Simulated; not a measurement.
# O3PbTi, r2SCAN with spin-orbit coupling: a self-consistent calculation at fixed positions

Program: an electronic-structure code (development build), plane waves with its own PAW datasets. The cell is strained, with displaced atoms. It was generated, and needn't be a real material.

## Input

Lengths are in Å, energies in eV and positions fractional. Keys for the starting density, mixing and convergence are left out.

```yaml
crystal:
  lattice:
    - [4.03657548, -0.04846939, 0.05450137]
    - [-0.04846939, 3.92769697, 0.03213515]
    - [0.05772491, 0.03403581, 4.28005397]
  atoms:
    - { symbol: O, position: [0.50458038, 0.00814678, 0.61286547] }
    - { symbol: O, position: [0.99902513, 0.50177714, 0.62868683] }
    - { symbol: O, position: [0.48940128, 0.48820906, 0.13963982] }
    - { symbol: Pb, position: [0.01130161, 0.01040881, 0.98388842] }
    - { symbol: Ti, position: [0.50140778, 0.49722442, 0.52016793], spin: 1, spin_axis: [0.01349, 0.00795, 0.99988] }
kpoints:
  mp_grid: { grid: [5, 5, 4], shift: [0.0, 0.5, 0.0] }
magnetization:
  noncollinear: true
  spin_orbit: true
scf:
  occupations: { method: fermi_dirac, width: 0.054 }
hamiltonian:
  pseudopotentials: { kind: paw_fr }
  xc: r2scan
basis:
  ecutwfc: 500
```

## Result

- Free energy: -16101.0168 eV per cell, -3220.2034 eV per atom (its zero depends on the PAW datasets)
- Energy extrapolated to zero smearing: -16101.0168 eV per cell
- Valence electrons: 44
- k-points at the start of the run: 100
- Spin: spinor wavefunctions, with every site's spin moment under 0.01 μB

Electrons near each atom are the smooth valence density's integral over a sphere (radii in Å: O 0.95, Pb 1.40, Ti 1.40). The spheres may overlap, only waves up to 11 Å⁻¹ are summed, and the values aren't ionic charges.

| Atom | Electrons |
|---|---|
| O 1 | 5.71 |
| O 2 | 5.69 |
| O 3 | 5.81 |
| Pb 4 | 11.82 |
| Ti 5 | 12.22 |

Long-wave Fourier components of the smooth valence density, as the integral over the cell of the density times exp(-iG·r), in electrons:

| h k l | d, Å | Re | Im |
|---|---|---|---|
| 0 0 1 | 4.278 | -3.39 | 5.27 |
| 1 0 0 | 4.035 | -4.33 | -0.75 |
| 0 1 0 | 3.926 | -4.33 | -1.34 |
| 1 0 1 | 2.976 | 11.6 | 2.73 |
| 0 1 1 | 2.917 | 10.9 | 2.50 |
| 1 0 -1 | 2.896 | 11.9 | -4.38 |
| 0 1 -1 | 2.869 | 10.9 | -3.25 |
| 1 -1 0 | 2.849 | 9.52 | -0.44 |
| 1 1 0 | 2.780 | 9.21 | 0.12 |
| 1 -1 1 | 2.379 | 7.78 | -6.60 |
| 1 1 1 | 2.364 | 7.78 | -7.46 |
| 1 -1 -1 | 2.364 | 7.49 | 6.98 |
| 1 1 -1 | 2.299 | 6.96 | 5.86 |
| 0 0 2 | 2.139 | 9.42 | -10.3 |

This state isn't known to be the ground state.
